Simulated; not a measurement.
# RbCd4As3, a composed functional: a self-consistent calculation at fixed positions

Program: an electronic-structure code (development build), plane waves with its own PAW datasets. The cell is strained, with displaced atoms. It was generated, and needn't be a real material.

## Input

Lengths are in Å, energies in eV and positions fractional. Keys for the starting density, mixing and convergence are left out.

```yaml
crystal:
  lattice:
    - [4.681767, 0.098, 0.058401]
    - [-2.256013, 3.8792, -0.062999]
    - [-2.15188, 1.153001, 12.495336]
  atoms:
    - { symbol: Rb, position: [0.525338, 0.566356, 0.494958] }
    - { symbol: Cd, position: [0.083239, 0.982477, 0.250761] }
    - { symbol: Cd, position: [0.900207, 0.109502, 0.727745] }
    - { symbol: Cd, position: [0.320146, 0.685225, 0.900425] }
    - { symbol: Cd, position: [0.671026, 0.255637, 0.098728] }
    - { symbol: As, position: [0.223483, 0.702247, 0.686424] }
    - { symbol: As, position: [0.784611, 0.2205, 0.303288] }
    - { symbol: As, position: [0.97565, 0.910632, 0.023578] }
kpoints:
  mp_grid: { grid: [3, 3, 1], shift: [0, 0, 0] }
magnetization:
  spin_polarized: false
scf:
  occupations: { method: fermi_dirac }
hamiltonian:
  pseudopotentials: { kind: paw }
  xc:
    exchange: pbe
    correlation: pbe
    exx: { coeff: 0.317, omega: 0.299 }
basis:
  ecutwfc: 420
```

## Result

The hybrid ran on the mesh above. Its free energy and density were then corrected to a 5×5×2 mesh, by adding the change that a PBE run showed between the two meshes.

- Free energy: -50880.6012 eV per cell, -6360.0751 eV per atom (its zero depends on the PAW datasets)
- Valence electrons: 134
- k-points at the start of the run: 5
- Spin: not polarised

Electrons near each atom are the smooth valence density's integral over a sphere (radii in Å: Rb 1.40, Cd 1.40, As 1.40). The spheres may overlap, only waves up to 11 Å⁻¹ are summed, and the values aren't ionic charges.

| Atom | Electrons |
|---|---|
| Rb 1 | 7.47 |
| Cd 2 | 18.79 |
| Cd 3 | 18.74 |
| Cd 4 | 18.57 |
| Cd 5 | 18.73 |
| As 6 | 14.15 |
| As 7 | 14.19 |
| As 8 | 13.98 |

Long-wave Fourier components of the smooth valence density, as its integral over the cell times exp(-iG·r), in electrons:

| h k l | d, Å | Re | Im |
|---|---|---|---|
| 0 0 1 | 12.531 | 24.3 | -2.92 |
| 0 0 2 | 6.266 | -23.8 | -9.49 |
| 0 0 3 | 4.177 | 24.1 | -2.32 |
| 1 0 0 | 4.078 | 23.0 | 3.62 |
| 1 0 -1 | 3.991 | -19.3 | 2.88 |
| 0 1 0 | 3.911 | 24.2 | -1.22 |
| 1 -1 -1 | 3.910 | 26.7 | 1.91 |
| 1 -1 0 | 3.885 | -13.6 | 12.5 |
| 0 1 1 | 3.829 | -17.7 | -9.64 |
| 1 0 1 | 3.773 | 22.9 | -2.54 |
| 0 1 -1 | 3.645 | 33.1 | 16.5 |
| 1 -1 -2 | 3.598 | 24.5 | -12.2 |
| 1 0 -2 | 3.577 | -39.7 | 6.55 |
| 1 -1 1 | 3.538 | -37.6 | -15.4 |

This state isn't known to be the ground state.
